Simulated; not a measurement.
# Mg2Ba2W2, r2SCAN with spin-orbit coupling: a self-consistent calculation at fixed positions

Program: an electronic-structure code (development build), plane waves with its own PAW datasets. The cell is a known structure type with other elements put in, at an estimated volume. It was generated, and needn't be a real material.

## Input

Lengths are in Å, energies in eV and positions fractional. Keys for the starting density, mixing and convergence are left out.

```yaml
crystal:
  lattice:
    - [4.603638, 0.0, 0.0]
    - [0.0, 4.603638, 0.0]
    - [0.0, 0.0, 7.859139]
  atoms:
    - { symbol: Mg, position: [0.0, 0.0, 0.0] }
    - { symbol: Mg, position: [0.5, 0.5, 0.0] }
    - { symbol: Ba, position: [0.5, 0.0, 0.661] }
    - { symbol: Ba, position: [0.0, 0.5, 0.339] }
    - { symbol: W, position: [0.5, 0.0, 0.206] }
    - { symbol: W, position: [0.0, 0.5, 0.794] }
kpoints:
  mp_grid: { grid: [4, 4, 3], shift: [0.5, 0.5, 0.5] }
magnetization:
  noncollinear: true
  spin_orbit: true
scf:
  occupations: { method: fermi_dirac }
hamiltonian:
  pseudopotentials: { kind: paw_fr }
  xc: r2scan
basis:
  ecutwfc: 500
```

## Result

- Free energy: -36492.2300 eV per cell, -6082.0383 eV per atom (its zero depends on the PAW datasets)
- Energy extrapolated to zero smearing: -36492.0422 eV per cell
- Valence electrons: 68
- k-points at the start of the run: 6
- Spin: spinor wavefunctions, with every site's spin moment under 0.01 μB

Electrons near each atom are the smooth valence density's integral over a sphere (radii in Å: Mg 1.40, Ba 1.40, W 1.40). The spheres may overlap, only waves up to 11 Å⁻¹ are summed, and the values aren't ionic charges.

| Atom | Electrons |
|---|---|
| Mg 1 | 9.16 |
| Mg 2 | 9.16 |
| Ba 3 | 7.42 |
| Ba 4 | 7.42 |
| W 5 | 12.23 |
| W 6 | 12.23 |

Long-wave Fourier components of the smooth valence density, as its integral over the cell times exp(-iG·r), in electrons:

| h k l | d, Å | Re | Im |
|---|---|---|---|
| 0 0 1 | 7.859 | 16.9 | 0.00 |
| 0 1 1 | 3.972 | 0.00 | -9.53 |
| 0 1 -1 | 3.972 | 0.00 | 9.53 |
| 1 0 1 | 3.972 | 0.00 | 9.53 |
| 1 0 -1 | 3.972 | 0.00 | -9.53 |
| 0 0 2 | 3.930 | -4.72 | 0.00 |
| 1 1 0 | 3.255 | -9.06 | 0.00 |
| 1 -1 0 | 3.255 | -9.06 | 0.00 |
| 1 1 1 | 3.007 | 13.9 | 0.00 |
| 1 1 -1 | 3.007 | 13.9 | 0.00 |
| 1 -1 1 | 3.007 | 13.9 | 0.00 |
| 1 -1 -1 | 3.007 | 13.9 | 0.00 |
| 0 1 2 | 2.989 | 0.00 | -13.7 |
| 0 1 -2 | 2.989 | 0.00 | 13.7 |

A later search on this cell and these settings reached a state 184 meV per atom lower, so the state above isn't the ground state.
